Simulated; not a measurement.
# Zn2Te2N4H8, a composed functional: a self-consistent calculation at fixed positions

Program: an electronic-structure code (development build), plane waves with its own PAW datasets. The cell is disordered. It was generated, and needn't be a real material.

## Input

Lengths are in Å, energies in eV and positions fractional. Keys for the starting density, mixing and convergence are left out.

```yaml
crystal:
  lattice:
    - [6.02755, -0.69586, -0.283405]
    - [-1.522299, 6.589506, -0.114331]
    - [0.4655, -1.353282, 5.90853]
  atoms:
    - { symbol: Zn, position: [0.378694, 0.280482, 0.921236] }
    - { symbol: Zn, position: [0.79316, 0.388784, 0.587961] }
    - { symbol: Te, position: [0.501834, 0.970682, 0.191569] }
    - { symbol: Te, position: [0.959602, 0.845975, 0.969791] }
    - { symbol: "N", position: [0.214547, 0.565152, 0.821555] }
    - { symbol: "N", position: [0.797567, 0.437506, 0.154729] }
    - { symbol: H, position: [0.13233, 0.000611, 0.392469] }
    - { symbol: H, position: [0.785766, 0.861393, 0.401097] }
    - { symbol: H, position: [0.211487, 0.945091, 0.625858] }
    - { symbol: H, position: [0.606306, 0.628474, 0.160438] }
    - { symbol: "N", position: [0.413448, 0.493358, 0.491222] }
    - { symbol: "N", position: [0.194693, 0.555093, 0.2297] }
    - { symbol: H, position: [0.817466, 0.991824, 0.676629] }
    - { symbol: H, position: [0.945216, 0.140771, 0.320817] }
    - { symbol: H, position: [0.50751, 0.040176, 0.619804] }
    - { symbol: H, position: [0.804748, 0.204526, 0.880835] }
kpoints:
  mp_grid: { grid: [3, 3, 3], shift: [0.5, 0.0, 0.5] }
magnetization:
  spin_polarized: false
scf:
  occupations: { method: methfessel_paxton, width: 0.1907 }
  lower_state_search: "off"
hamiltonian:
  pseudopotentials: { kind: paw }
  xc: { exchange: rpw86, correlation: lda }
basis:
  ecutwfc: 420
```

## Result

- Free energy: -22629.9575 eV per cell, -1414.3723 eV per atom (its zero depends on the PAW datasets)
- Energy extrapolated to zero smearing: -22629.9560 eV per cell
- Valence electrons: 84
- k-points at the start of the run: 14
- Spin: not polarised

Electrons near each atom are the smooth valence density's integral over a sphere (radii in Å: Zn 1.40, Te 1.40, N 1.02, H 0.66). The spheres may overlap, only waves up to 11 Å⁻¹ are summed, and the values aren't ionic charges.

| Atom | Electrons |
|---|---|
| Zn 1 | 10.72 |
| Zn 2 | 10.72 |
| Te 3 | 13.78 |
| Te 4 | 13.79 |
| N 5 | 4.21 |
| N 6 | 4.23 |
| H 7 | 0.50 |
| H 8 | 0.48 |
| H 9 | 0.50 |
| H 10 | 0.48 |
| N 11 | 4.14 |
| N 12 | 4.16 |
| H 13 | 0.51 |
| H 14 | 0.52 |
| H 15 | 0.52 |
| H 16 | 0.49 |

Long-wave Fourier components of the smooth valence density, as its integral over the cell times exp(-iG·r), in electrons:

| h k l | d, Å | Re | Im |
|---|---|---|---|
| 0 1 0 | 6.179 | -2.02 | -2.36 |
| 0 0 1 | 5.883 | 16.5 | -3.72 |
| 1 0 0 | 5.722 | -4.32 | 1.58 |
| 1 -1 0 | 5.130 | -6.09 | -11.1 |
| 0 1 -1 | 4.907 | 5.64 | 17.4 |
| 1 -1 1 | 4.259 | 18.4 | 3.70 |
| 1 0 -1 | 4.165 | 1.72 | -17.2 |
| 1 0 1 | 4.041 | 3.29 | 0.94 |
| 0 1 1 | 3.817 | 18.7 | -2.56 |
| 1 1 0 | 3.640 | -2.51 | 12.4 |
| 1 -1 -1 | 3.566 | 4.00 | -18.3 |
| 1 1 -1 | 3.352 | -3.27 | 10.2 |
| 1 -2 0 | 3.197 | 7.22 | -3.88 |
| 1 -2 1 | 3.140 | 0.28 | 12.1 |

This state isn't known to be the ground state.
